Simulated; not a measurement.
# Ga6O4, r2SCAN: a self-consistent calculation at fixed positions

Program: an electronic-structure code (development build), plane waves with its own PAW datasets. The cell is a known structure type with other elements put in, then strained and with its atoms displaced. It was generated, and needn't be a real material.

## Input

Lengths are in Å, energies in eV and positions fractional. Keys for the starting density, mixing and convergence are left out.

```yaml
crystal:
  lattice:
    - [-4.348497, -0.032735, 2.443332]
    - [4.371584, -0.009372, 2.483]
    - [0.028478, 6.171844, 2.410724]
  atoms:
    - { symbol: Ga, position: [0.644951, 0.615455, 0.998203] }
    - { symbol: Ga, position: [0.376833, 0.944159, 0.511909] }
    - { symbol: O, position: [0.765461, 0.134865, 0.102167] }
    - { symbol: O, position: [0.308116, 0.938412, 0.863291] }
    - { symbol: O, position: [0.862832, 0.038767, 0.613415] }
    - { symbol: O, position: [0.637768, 0.510381, 0.436952] }
    - { symbol: Ga, position: [0.22075, 0.592987, 0.26164] }
    - { symbol: Ga, position: [0.798744, 0.453686, 0.766927] }
    - { symbol: Ga, position: [0.378659, 0.453444, 0.703454] }
    - { symbol: Ga, position: [0.170536, 0.050817, 0.21863] }
kpoints:
  mp_grid: { grid: [5, 5, 3], shift: [0.0, 0.5, 0.0] }
magnetization:
  spin_polarized: false
scf:
  occupations: { method: fermi_dirac }
  lower_state_search: "off"
hamiltonian:
  pseudopotentials: { kind: paw }
  xc: r2scan
basis:
  ecutwfc: 500
```

## Result

- Free energy: -25005.9539 eV per cell, -2500.5954 eV per atom (its zero depends on the PAW datasets)
- Energy extrapolated to zero smearing: -25005.9003 eV per cell
- Valence electrons: 102
- k-points at the start of the run: 38
- Spin: not polarised

Electrons near each atom are the smooth valence density's integral over a sphere (radii in Å: Ga 1.40, O 0.95). The spheres may overlap, only waves up to 11 Å⁻¹ are summed, and the values aren't ionic charges.

| Atom | Electrons |
|---|---|
| Ga 1 | 12.27 |
| Ga 2 | 11.97 |
| O 3 | 5.45 |
| O 4 | 5.51 |
| O 5 | 5.47 |
| O 6 | 5.60 |
| Ga 7 | 11.94 |
| Ga 8 | 12.31 |
| Ga 9 | 12.43 |
| Ga 10 | 11.96 |

Long-wave Fourier components of the smooth valence density, as its integral over the cell times exp(-iG·r), in electrons:

| h k l | d, Å | Re | Im |
|---|---|---|---|
| 0 0 1 | 6.192 | -1.88 | 3.11 |
| 1 -1 0 | 4.360 | 3.44 | -8.93 |
| 0 1 0 | 4.082 | -8.70 | 4.16 |
| 1 0 0 | 4.060 | -12.6 | -7.53 |
| 0 1 1 | 4.052 | -1.28 | -11.4 |
| 1 0 1 | 4.017 | -11.9 | 2.24 |
| 1 -1 -1 | 3.574 | 2.45 | -3.06 |
| 1 -1 1 | 3.556 | 12.9 | 0.44 |
| 0 0 2 | 3.096 | -11.5 | -7.49 |
| 0 1 -1 | 2.998 | -9.95 | 12.6 |
| 1 0 -1 | 2.995 | 17.4 | 18.7 |
| 0 1 2 | 2.962 | 5.94 | 1.17 |
| 1 0 2 | 2.943 | -14.5 | 15.0 |
| 1 -1 -2 | 2.531 | -10.4 | 4.47 |

This state isn't known to be the ground state.
